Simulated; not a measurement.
# PdNd, r2SCAN: a self-consistent calculation at fixed positions

Program: an electronic-structure code (development build), plane waves with its own PAW datasets. The cell is a known structure type with other elements put in, at an estimated volume. It was generated, and needn't be a real material.

## Input

Lengths are in Å, energies in eV and positions fractional. Keys for the starting density, mixing and convergence are left out.

```yaml
crystal:
  lattice:
    - [3.549572, 0.0, 0.0]
    - [0.0, 3.549572, 0.0]
    - [0.0, 0.0, 3.549572]
  atoms:
    - { symbol: Pd, position: [0.5, 0.5, 0.5] }
    - { symbol: Nd, position: [0.0, 0.0, 0.0] }
kpoints:
  mp_grid: { grid: [5, 5, 5], shift: [0.0, 0.0, 0.0] }
magnetization:
  spin_polarized: false
scf:
  occupations: { method: tetrahedron }
hamiltonian:
  pseudopotentials: { kind: paw }
  xc: r2scan
basis:
  ecutwfc: 500
```

## Result

- Free energy: -14329.4325 eV per cell, -7164.7163 eV per atom (its zero depends on the PAW datasets)
- Valence electrons: 32
- k-points at the start of the run: 63 (the crystal's symmetry wasn't imposed)
- Spin: not polarised

Electrons near each atom are the smooth valence density's integral over a sphere (radii in Å: Pd 1.40, Nd 1.40). The spheres may overlap, only waves up to 11 Å⁻¹ are summed, and the values aren't ionic charges.

| Atom | Electrons |
|---|---|
| Pd 1 | 17.35 |
| Nd 2 | 11.58 |

Long-wave Fourier components of the smooth valence density, as the integral over the cell of the density times exp(-iG·r), in electrons:

| h k l | d, Å | Re | Im |
|---|---|---|---|
| 0 0 1 | 3.550 | -5.29 | 0.00 |
| 0 1 0 | 3.550 | -5.29 | 0.00 |
| 1 0 0 | 3.550 | -5.29 | 0.00 |
| 0 1 1 | 2.510 | 14.9 | 0.00 |
| 0 1 -1 | 2.510 | 14.9 | 0.00 |
| 1 0 1 | 2.510 | 14.9 | 0.00 |
| 1 0 -1 | 2.510 | 14.9 | 0.00 |
| 1 1 0 | 2.510 | 14.9 | 0.00 |
| 1 -1 0 | 2.510 | 14.9 | 0.00 |
| 1 1 1 | 2.049 | -4.17 | 0.00 |
| 1 1 -1 | 2.049 | -4.17 | 0.00 |
| 1 -1 1 | 2.049 | -4.17 | 0.00 |
| 1 -1 -1 | 2.049 | -4.12 | 0.00 |
| 0 0 2 | 1.775 | 8.20 | 0.00 |

This state isn't known to be the ground state. Spin polarisation was switched off, and a magnetic state may lie much lower.
